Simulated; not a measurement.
# Cu2FeC6N5, PBEsol: a self-consistent calculation at fixed positions

Program: an electronic-structure code (development build), plane waves with its own PAW datasets. The cell is a crystal's, with a point defect. It was generated, and needn't be a real material.

## Input

Lengths are in Å, energies in eV and positions fractional. Keys for the starting density, mixing and convergence are left out.

```yaml
crystal:
  lattice:
    - [-0.002581, 5.014995, 5.07426]
    - [4.965641, -0.033811, 5.10549]
    - [4.966765, 5.047349, -0.034935]
  atoms:
    - { symbol: Cu, position: [0.512832, 0.50692, 0.486209] }
    - { symbol: Cu, position: [0.256264, 0.235307, 0.274595] }
    - { symbol: Fe, position: [0.013245, 0.994397, 0.007667] }
    - { symbol: C, position: [0.83135, 0.171948, 0.169014] }
    - { symbol: C, position: [0.800619, 0.202293, 0.803009] }
    - { symbol: C, position: [0.193432, 0.815006, 0.803743] }
    - { symbol: C, position: [0.177251, 0.817675, 0.191483] }
    - { symbol: C, position: [0.807258, 0.78901, 0.212598] }
    - { symbol: C, position: [0.169899, 0.182106, 0.836009] }
    - { symbol: "N", position: [0.684008, 0.322147, 0.318371] }
    - { symbol: "N", position: [0.312117, 0.690205, 0.676962] }
    - { symbol: "N", position: [0.304986, 0.700113, 0.30571] }
    - { symbol: "N", position: [0.689099, 0.691524, 0.307015] }
    - { symbol: "N", position: [0.314358, 0.311173, 0.682679] }
kpoints:
  mp_grid: { grid: [3, 3, 3], shift: [0.5, 0.5, 0.0] }
magnetization:
  spin_polarized: false
scf:
  occupations: { method: fermi_dirac }
  lower_state_search: "off"
hamiltonian:
  pseudopotentials: { kind: paw }
  xc: pbesol
total_charge: -1
basis:
  ecutwfc: 420
```

## Result

- Free energy: -20975.4157 eV per cell, -1498.2440 eV per atom (its zero depends on the PAW datasets)
- Energy extrapolated to zero smearing: -20975.2836 eV per cell
- Valence electrons: 104
- k-points at the start of the run: 14
- Spin: not polarised

Electrons near each atom are the smooth valence density's integral over a sphere (radii in Å: Cu 1.40, Fe 1.40, C 1.06, N 1.02). The spheres may overlap, only waves up to 11 Å⁻¹ are summed, and the values aren't ionic charges.

| Atom | Electrons |
|---|---|
| Cu 1 | 19.97 |
| Cu 2 | 17.81 |
| Fe 3 | 17.89 |
| C 4 | 3.89 |
| C 5 | 3.03 |
| C 6 | 4.30 |
| C 7 | 4.55 |
| C 8 | 4.78 |
| C 9 | 3.97 |
| N 10 | 4.87 |
| N 11 | 5.19 |
| N 12 | 5.23 |
| N 13 | 5.55 |
| N 14 | 4.84 |

Long-wave Fourier components of the smooth valence density, as its integral over the cell times exp(-iG·r), in electrons:

| h k l | d, Å | Re | Im |
|---|---|---|---|
| 0 0 1 | 5.845 | -6.85 | -24.0 |
| 0 1 0 | 5.844 | -2.12 | -11.4 |
| 1 0 0 | 5.797 | -3.97 | -21.4 |
| 1 1 1 | 5.793 | -2.39 | 12.5 |
| 1 1 0 | 5.107 | 29.1 | -4.82 |
| 1 0 1 | 5.048 | 36.4 | 3.78 |
| 0 1 1 | 4.968 | 30.0 | 0.65 |
| 0 1 -1 | 3.614 | 39.5 | -0.39 |
| 2 1 1 | 3.567 | 40.1 | -4.62 |
| 1 0 -1 | 3.562 | 34.8 | -0.93 |
| 1 2 1 | 3.559 | 34.9 | -3.06 |
| 1 -1 0 | 3.541 | 40.7 | -2.40 |
| 1 1 2 | 3.540 | 40.7 | -3.54 |
| 1 1 -1 | 3.080 | 2.03 | -9.85 |

This state isn't known to be the ground state.
